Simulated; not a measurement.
# Pt2Eu2Bi4, PBE +U: a self-consistent calculation at fixed positions

Program: an electronic-structure code (development build), plane waves with its own PAW datasets. The cell is a known structure type with other elements put in, then strained and with its atoms displaced. It was generated, and needn't be a real material.

## Input

Lengths are in Å, energies in eV and positions fractional. Keys for the starting density, mixing and convergence are left out.

```yaml
crystal:
  lattice:
    - [4.532923, 0.007034, 0.007885]
    - [2.257976, -5.494536, 0.008511]
    - [-0.014331, 0.006883, -8.22692]
  atoms:
    - { symbol: Pt, position: [0.30274, 0.434547, 0.74174] }
    - { symbol: Pt, position: [0.776298, 0.501689, 0.271318] }
    - { symbol: Eu, position: [0.579228, 0.83751, 0.758261], spin: 7.0 }
    - { symbol: Eu, position: [0.47387, 0.099239, 0.240723], spin: -7.0 }
    - { symbol: Bi, position: [0.180928, 0.683681, 0.486546] }
    - { symbol: Bi, position: [0.836593, 0.319069, 0.974893] }
    - { symbol: Bi, position: [0.79444, 0.32293, 0.528496] }
    - { symbol: Bi, position: [0.247745, 0.697496, 0.070696] }
kpoints:
  mp_grid: { grid: [4, 4, 3], shift: [0.5, 0.5, 0.0] }
magnetization:
  spin_polarized: true
scf:
  occupations: { method: fermi_dirac }
hamiltonian:
  pseudopotentials: { kind: paw }
  xc: pbe
  hubbard:
    projectors: all-electron-ortho-atomic
    sites: [{ species: Eu, l: f, u_eff: 3.46 }]
basis:
  ecutwfc: 420
```

## Result

- Free energy: -92165.6974 eV per cell, -11520.7122 eV per atom (its zero depends on the PAW datasets)
- Energy extrapolated to zero smearing: -92165.6205 eV per cell
- Valence electrons: 130
- k-points at the start of the run: 24
- Spin: collinear
- Total spin moment of the cell: about 0.0 μB

Electrons near each atom are the smooth valence density's integral over a sphere (radii in Å: Pt 1.40, Eu 1.40, Bi 1.40). The spheres may overlap, only waves up to 11 Å⁻¹ are summed, and the values aren't ionic charges. The spin moments are the program's own, from other spheres that don't overlap.

| Atom | Electrons | Spin moment, μB |
|---|---|---|
| Pt 1 | 17.10 | -0.03 |
| Pt 2 | 17.31 | 0.03 |
| Eu 3 | 14.90 | 6.89 |
| Eu 4 | 14.90 | -6.91 |
| Bi 5 | 13.08 | 0.01 |
| Bi 6 | 12.99 | -0.01 |
| Bi 7 | 13.20 | 0.00 |
| Bi 8 | 12.98 | 0.00 |

Long-wave Fourier components of the smooth valence density, as its integral over the cell times exp(-iG·r), in electrons:

| h k l | d, Å | Re | Im |
|---|---|---|---|
| 0 0 1 | 8.227 | -2.59 | -2.29 |
| 0 1 0 | 5.498 | -30.2 | -1.58 |
| 0 1 -1 | 4.575 | 8.93 | 1.99 |
| 0 1 1 | 4.568 | 1.08 | -2.72 |
| 1 0 0 | 4.195 | -12.3 | 3.45 |
| 1 1 0 | 4.186 | 5.22 | -4.87 |
| 0 0 2 | 4.113 | -14.8 | -4.69 |
| 1 0 -1 | 3.741 | -12.5 | 2.36 |
| 1 1 -1 | 3.737 | 9.56 | -4.02 |
| 1 0 1 | 3.733 | 6.72 | -6.10 |
| 1 1 1 | 3.725 | -10.8 | -5.59 |
| 0 1 -2 | 3.296 | -6.51 | 0.68 |
| 0 1 2 | 3.291 | -1.42 | -0.66 |
| 1 0 -2 | 2.941 | 37.5 | -3.69 |

This state isn't known to be the ground state.
